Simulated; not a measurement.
# Pt4Ge4, PBE0: a self-consistent calculation at fixed positions

Program: an electronic-structure code (development build), plane waves with its own PAW datasets. The cell is strained, with displaced atoms. It was generated, and needn't be a real material.

## Input

Lengths are in Å, energies in eV and positions fractional. Keys for the starting density, mixing and convergence are left out.

```yaml
crystal:
  lattice:
    - [5.885109, -0.034776, -0.080722]
    - [-0.032742, 5.716878, 0.074735]
    - [-0.049072, 0.048254, 3.679637]
  atoms:
    - { symbol: Pt, position: [0.182667, 0.011065, 0.221402] }
    - { symbol: Pt, position: [0.809802, 0.97653, 0.770669] }
    - { symbol: Pt, position: [0.681605, 0.503248, 0.738952] }
    - { symbol: Pt, position: [0.308833, 0.522479, 0.263873] }
    - { symbol: Ge, position: [0.600227, 0.195475, 0.248376] }
    - { symbol: Ge, position: [0.40555, 0.824504, 0.734402] }
    - { symbol: Ge, position: [0.11323, 0.31028, 0.765692] }
    - { symbol: Ge, position: [0.924311, 0.695131, 0.237201] }
kpoints:
  mp_grid: { grid: [2, 2, 3], shift: [0, 0, 0] }
magnetization:
  spin_polarized: false
scf:
  occupations: { method: fermi_dirac }
hamiltonian:
  pseudopotentials: { kind: paw }
  xc: pbe0
basis:
  ecutwfc: 420
```

## Result

The hybrid ran on the mesh above. Its free energy and density were then corrected to a 3×3×5 mesh, by adding the change that a PBE run showed between the two meshes.

- Free energy: -67276.7310 eV per cell, -8409.5914 eV per atom (its zero depends on the PAW datasets)
- Valence electrons: 128
- k-points at the start of the run: 8
- Spin: not polarised

Electrons near each atom are the smooth valence density's integral over a sphere (radii in Å: Pt 1.40, Ge 1.40). The spheres may overlap, only waves up to 11 Å⁻¹ are summed, and the values aren't ionic charges.

| Atom | Electrons |
|---|---|
| Pt 1 | 17.43 |
| Pt 2 | 17.35 |
| Pt 3 | 17.28 |
| Pt 4 | 17.38 |
| Ge 5 | 13.15 |
| Ge 6 | 13.33 |
| Ge 7 | 13.25 |
| Ge 8 | 13.45 |

Long-wave Fourier components of the smooth valence density, as its integral over the cell times exp(-iG·r), in electrons:

| h k l | d, Å | Re | Im |
|---|---|---|---|
| 1 0 0 | 5.883 | 0.11 | -2.10 |
| 0 1 0 | 5.715 | 0.92 | 3.26 |
| 1 -1 0 | 4.122 | 8.36 | -0.55 |
| 1 1 0 | 4.077 | 6.26 | 1.95 |
| 0 0 1 | 3.678 | 2.92 | 0.04 |
| 1 0 -1 | 3.157 | 23.5 | 2.66 |
| 0 1 1 | 3.130 | 3.49 | -0.51 |
| 1 0 1 | 3.082 | -14.5 | -2.50 |
| 0 1 -1 | 3.057 | 4.85 | -1.84 |
| 2 0 0 | 2.942 | -16.4 | -3.53 |
| 0 2 0 | 2.858 | 13.8 | 0.38 |
| 1 -1 -1 | 2.797 | 28.2 | -4.90 |
| 1 1 -1 | 2.731 | -28.3 | 5.39 |
| 1 1 1 | 2.731 | 25.8 | -4.35 |

This state isn't known to be the ground state.
